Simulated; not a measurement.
# Te2Er6Fe, PBE: a self-consistent calculation at fixed positions

Program: an electronic-structure code (development build), plane waves with its own PAW datasets. The cell is a known structure type with other elements put in, at an estimated volume. It was generated, and needn't be a real material.

## Input

Lengths are in Å, energies in eV and positions fractional. Keys for the starting density, mixing and convergence are left out.

```yaml
crystal:
  lattice:
    - [8.17748892, 0.0, 0.0]
    - [-4.08874497, 7.08191791, 0.0]
    - [0.0, 0.0, 3.98220661]
  atoms:
    - { symbol: Te, position: [0.3333, 0.6667, 0.0] }
    - { symbol: Te, position: [0.6667, 0.3333, 0.0] }
    - { symbol: Er, position: [0.6011, 0.0, 0.5], spin: 3.0 }
    - { symbol: Er, position: [0.3989, 0.3989, 0.5], spin: 3.0 }
    - { symbol: Er, position: [0.0, 0.6011, 0.5], spin: 3.0 }
    - { symbol: Fe, position: [0.0, 0.0, 0.5], spin: 4.0 }
    - { symbol: Er, position: [0.2385, 0.0, 0.0], spin: 3.0 }
    - { symbol: Er, position: [0.7615, 0.7615, 0.0], spin: 3.0 }
    - { symbol: Er, position: [0.0, 0.2385, 0.0], spin: 3.0 }
kpoints:
  mp_grid: { grid: [3, 3, 5], shift: [0.0, 0.0, 0.5] }
magnetization:
  spin_polarized: true
scf:
  occupations: { method: fermi_dirac }
hamiltonian:
  pseudopotentials: { kind: paw }
  xc: pbe
basis:
  ecutwfc: 420
```

## Result

- Free energy: -90969.3328 eV per cell, -10107.7036 eV per atom (its zero depends on the PAW datasets)
- Energy extrapolated to zero smearing: -90968.8958 eV per cell
- Valence electrons: 180
- k-points at the start of the run: 23 (the crystal's symmetry wasn't imposed)
- Spin: collinear
- Total spin moment of the cell: about 15.4 μB

Electrons near each atom are the smooth valence density's integral over a sphere (radii in Å: Te 1.40, Er 1.40, Fe 1.40). The spheres may overlap, only waves up to 11 Å⁻¹ are summed, and the values aren't ionic charges. The spin moments are the program's own, from other spheres that don't overlap.

| Atom | Electrons | Spin moment, μB |
|---|---|---|
| Te 1 | 14.27 | -0.01 |
| Te 2 | 14.27 | -0.01 |
| Er 3 | 19.96 | 2.41 |
| Er 4 | 19.96 | 2.42 |
| Er 5 | 19.96 | 2.42 |
| Fe 6 | 15.64 | 1.33 |
| Er 7 | 20.03 | 2.50 |
| Er 8 | 20.04 | 2.50 |
| Er 9 | 20.03 | 2.50 |

Long-wave Fourier components of the smooth valence density, as its integral over the cell times exp(-iG·r), in electrons:

| h k l | d, Å | Re | Im |
|---|---|---|---|
| 0 1 0 | 7.082 | 11.5 | 0.00 |
| 1 -1 0 | 7.082 | 11.5 | 0.00 |
| 1 0 0 | 7.082 | 11.5 | 0.00 |
| 1 -2 0 | 4.089 | -0.18 | 5.00 |
| 1 1 0 | 4.089 | -0.18 | 5.00 |
| 2 -1 0 | 4.089 | -0.17 | -5.00 |
| 0 0 1 | 3.982 | 9.84 | 0.00 |
| 0 2 0 | 3.541 | 11.5 | 0.00 |
| 2 -2 0 | 3.541 | 11.5 | 0.00 |
| 2 0 0 | 3.541 | 11.5 | 0.00 |
| 0 1 1 | 3.471 | 4.73 | 0.00 |
| 0 1 -1 | 3.471 | 4.73 | 0.00 |
| 1 -1 1 | 3.471 | 4.71 | 0.00 |
| 1 -1 -1 | 3.471 | 4.71 | 0.00 |

This state isn't known to be the ground state. An open f shell has many self-consistent states, and a run often ends in a higher one.
